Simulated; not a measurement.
# Ti8Ru2Li2, r2SCAN: a self-consistent calculation at fixed positions

Program: an electronic-structure code (development build), plane waves with its own PAW datasets. The cell is a known structure type with other elements put in, at an estimated volume. It was generated, and needn't be a real material.

## Input

Lengths are in Å, energies in eV and positions fractional. Keys for the starting density, mixing and convergence are left out.

```yaml
crystal:
  lattice:
    - [0.0, 5.68598912, 0.0]
    - [5.68598912, 0.0, 0.0]
    - [2.84299456, 2.84299456, -4.79251452]
  atoms:
    - { symbol: Ti, position: [0.70283, 0.52337, 0.2738] }
    - { symbol: Ti, position: [0.52337, 0.02337, 0.2738] }
    - { symbol: Ti, position: [0.02337, 0.20283, 0.2738] }
    - { symbol: Ti, position: [0.20283, 0.70283, 0.2738] }
    - { symbol: Ti, position: [0.79717, 0.29717, 0.7262] }
    - { symbol: Ti, position: [0.97663, 0.79717, 0.7262] }
    - { symbol: Ti, position: [0.47663, 0.97663, 0.7262] }
    - { symbol: Ti, position: [0.29717, 0.47663, 0.7262] }
    - { symbol: Ru, position: [0.25, 0.25, 0.5] }
    - { symbol: Ru, position: [0.75, 0.75, 0.5] }
    - { symbol: Li, position: [0.0, 0.0, 0.0] }
    - { symbol: Li, position: [0.5, 0.5, 0.0] }
kpoints:
  mp_grid: { grid: [4, 4, 4], shift: [0.0, 0.0, 0.5] }
magnetization:
  spin_polarized: false
scf:
  occupations: { method: gaussian, width: 0.1704 }
  lower_state_search: "off"
hamiltonian:
  pseudopotentials: { kind: paw }
  xc: r2scan
basis:
  ecutwfc: 500
```

## Result

- Free energy: -32219.9992 eV per cell, -2684.9999 eV per atom (its zero depends on the PAW datasets)
- Energy extrapolated to zero smearing: -32219.9225 eV per cell
- Valence electrons: 134
- k-points at the start of the run: 11
- Spin: not polarised

Electrons near each atom are the smooth valence density's integral over a sphere (radii in Å: Ti 1.40, Ru 1.40, Li 1.40). The spheres may overlap, only waves up to 11 Å⁻¹ are summed, and the values aren't ionic charges.

| Atom | Electrons |
|---|---|
| Ti 1 | 11.48 |
| Ti 2 | 11.48 |
| Ti 3 | 11.48 |
| Ti 4 | 11.48 |
| Ti 5 | 11.48 |
| Ti 6 | 11.48 |
| Ti 7 | 11.48 |
| Ti 8 | 11.48 |
| Ru 9 | 16.21 |
| Ru 10 | 16.21 |
| Li 11 | 3.98 |
| Li 12 | 3.98 |

Long-wave Fourier components of the smooth valence density, as its integral over the cell times exp(-iG·r), in electrons:

| h k l | d, Å | Re | Im |
|---|---|---|---|
| 0 0 1 | 4.793 | -32.9 | 0.00 |
| 1 1 1 | 4.021 | 8.09 | 0.00 |
| 1 -1 0 | 4.021 | 8.09 | 0.00 |
| 1 1 0 | 3.080 | -13.3 | 0.00 |
| 1 1 2 | 3.080 | -13.3 | 0.00 |
| 1 -1 1 | 3.080 | -13.3 | 0.00 |
| 1 -1 -1 | 3.080 | -13.3 | 0.00 |
| 0 2 1 | 2.843 | -1.72 | 0.00 |
| 2 0 1 | 2.843 | -1.72 | 0.00 |
| 1 2 1 | 2.458 | 24.1 | 0.00 |
| 1 2 2 | 2.458 | 24.1 | 0.00 |
| 1 -2 0 | 2.458 | -24.1 | 0.00 |
| 1 -2 -1 | 2.458 | -24.1 | 0.00 |
| 2 1 1 | 2.458 | -24.1 | 0.00 |

This state isn't known to be the ground state.
